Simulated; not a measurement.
# TaCuN2, PBE: a self-consistent calculation at fixed positions

Program: an electronic-structure code (development build), plane waves with its own PAW datasets. The cell is strained, with displaced atoms. It was generated, and needn't be a real material.

## Input

Lengths are in Å, energies in eV and positions fractional. Keys for the starting density, mixing and convergence are left out.

```yaml
crystal:
  lattice:
    - [3.163262, -0.017378, -0.020402]
    - [-1.59668, 2.824786, -0.020808]
    - [-0.027782, -1.943761, 5.995788]
  atoms:
    - { symbol: Ta, position: [0.513028, 0.992918, 0.485808] }
    - { symbol: Cu, position: [0.03351, 0.053145, 0.005179] }
    - { symbol: "N", position: [0.15269, 0.309071, 0.339038] }
    - { symbol: "N", position: [0.860127, 0.709963, 0.636123] }
kpoints:
  mp_grid: { grid: [7, 7, 3], shift: [0.0, 0.5, 0.5] }
magnetization:
  spin_polarized: false
scf:
  occupations: { method: fermi_dirac, width: 0.0598 }
  lower_state_search: "off"
hamiltonian:
  pseudopotentials: { kind: paw }
  xc: pbe
basis:
  ecutwfc: 420
```

## Result

- Free energy: -17325.7199 eV per cell, -4331.4300 eV per atom (its zero depends on the PAW datasets)
- Energy extrapolated to zero smearing: -17325.7197 eV per cell
- Valence electrons: 42
- k-points at the start of the run: 74
- Spin: not polarised

Electrons near each atom are the smooth valence density's integral over a sphere (radii in Å: Ta 1.40, Cu 1.40, N 1.02). The spheres may overlap, only waves up to 11 Å⁻¹ are summed, and the values aren't ionic charges.

| Atom | Electrons |
|---|---|
| Ta 1 | 11.96 |
| Cu 2 | 18.33 |
| N 3 | 5.17 |
| N 4 | 5.07 |

Long-wave Fourier components of the smooth valence density, as its integral over the cell times exp(-iG·r), in electrons:

| h k l | d, Å | Re | Im |
|---|---|---|---|
| 0 0 1 | 5.974 | 1.59 | -1.93 |
| 0 0 2 | 2.987 | 18.9 | -0.12 |
| 0 1 -1 | 2.791 | 13.7 | -4.77 |
| 1 -1 0 | 2.738 | 11.7 | 2.54 |
| 1 0 0 | 2.704 | 11.7 | -2.58 |
| 0 1 0 | 2.669 | 16.5 | -4.13 |
| 1 -1 1 | 2.647 | 21.1 | 1.21 |
| 1 0 -1 | 2.641 | 20.6 | -3.54 |
| 0 1 -2 | 2.408 | 12.9 | -3.08 |
| 1 -1 -1 | 2.357 | 11.8 | 1.30 |
| 1 0 1 | 2.318 | 11.6 | -3.23 |
| 1 0 -2 | 2.203 | 3.47 | 0.23 |
| 1 -1 2 | 2.192 | 3.37 | -0.35 |
| 0 1 1 | 2.191 | 4.54 | -4.98 |

This state isn't known to be the ground state.
